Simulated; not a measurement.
# Se4Y4F4, PBE: a self-consistent calculation at fixed positions

Program: an electronic-structure code (development build), plane waves with its own PAW datasets. The cell is a crystal's, with a point defect. It was generated, and needn't be a real material.

## Input

Lengths are in Å, energies in eV and positions fractional. Keys for the starting density, mixing and convergence are left out.

```yaml
crystal:
  lattice:
    - [10.157795, -0.012328, -0.09878]
    - [-0.007853, 6.284208, 0.175168]
    - [-0.04066, 0.11319, 4.01155]
  atoms:
    - { symbol: Se, position: [0.415933, 0.271603, 0.246436] }
    - { symbol: Se, position: [0.575913, 0.762341, 0.749551] }
    - { symbol: Se, position: [0.921461, 0.257869, 0.247625] }
    - { symbol: "Y", position: [0.087391, 0.731288, 0.792105] }
    - { symbol: "Y", position: [0.17277, 0.04452, 0.268243] }
    - { symbol: "Y", position: [0.836492, 0.977776, 0.748425] }
    - { symbol: "Y", position: [0.670991, 0.476961, 0.258211] }
    - { symbol: Se, position: [0.337351, 0.554449, 0.731854] }
    - { symbol: F, position: [0.460533, 0.099271, 0.72758] }
    - { symbol: F, position: [0.542875, 0.894054, 0.247657] }
    - { symbol: F, position: [0.984473, 0.409139, 0.725765] }
    - { symbol: F, position: [0.035576, 0.594324, 0.307977] }
kpoints:
  mp_grid: { grid: [2, 3, 5], shift: [0.0, 0.0, 0.5] }
magnetization:
  spin_polarized: false
scf:
  occupations: { method: fermi_dirac, width: 0.0481 }
  lower_state_search: "off"
hamiltonian:
  pseudopotentials: { kind: paw }
  xc: pbe
basis:
  ecutwfc: 420
```

## Result

- Free energy: -40503.6920 eV per cell, -3375.3077 eV per atom (its zero depends on the PAW datasets)
- Energy extrapolated to zero smearing: -40503.6585 eV per cell
- Valence electrons: 136
- k-points at the start of the run: 16
- Spin: not polarised

Electrons near each atom are the smooth valence density's integral over a sphere (radii in Å: Se 1.40, Y 1.40, F 0.96). The spheres may overlap, only waves up to 11 Å⁻¹ are summed, and the values aren't ionic charges.

| Atom | Electrons |
|---|---|
| Se 1 | 14.83 |
| Se 2 | 15.00 |
| Se 3 | 15.10 |
| Y 4 | 9.13 |
| Y 5 | 8.90 |
| Y 6 | 8.90 |
| Y 7 | 8.79 |
| Se 8 | 14.84 |
| F 9 | 6.62 |
| F 10 | 6.65 |
| F 11 | 6.71 |
| F 12 | 6.71 |

Long-wave Fourier components of the smooth valence density, as the integral over the cell of the density times exp(-iG·r), in electrons:

| h k l | d, Å | Re | Im |
|---|---|---|---|
| 1 0 0 | 10.156 | -7.41 | -3.95 |
| 0 1 0 | 6.277 | -8.07 | -2.81 |
| 1 -1 0 | 5.343 | -1.56 | 14.8 |
| 1 1 0 | 5.335 | -4.02 | -2.00 |
| 2 0 0 | 5.078 | 30.5 | 9.27 |
| 0 0 1 | 4.006 | -4.19 | 0.39 |
| 2 -1 0 | 3.951 | -36.2 | -1.59 |
| 2 1 0 | 3.945 | 36.9 | -8.97 |
| 1 0 -1 | 3.752 | -3.87 | 9.25 |
| 1 0 1 | 3.702 | 3.08 | -6.96 |
| 0 1 1 | 3.466 | -32.9 | -1.94 |
| 3 0 0 | 3.385 | 6.86 | 3.71 |
| 1 -1 -1 | 3.299 | 27.3 | -0.61 |
| 0 1 -1 | 3.294 | 36.7 | 3.47 |

This state isn't known to be the ground state.
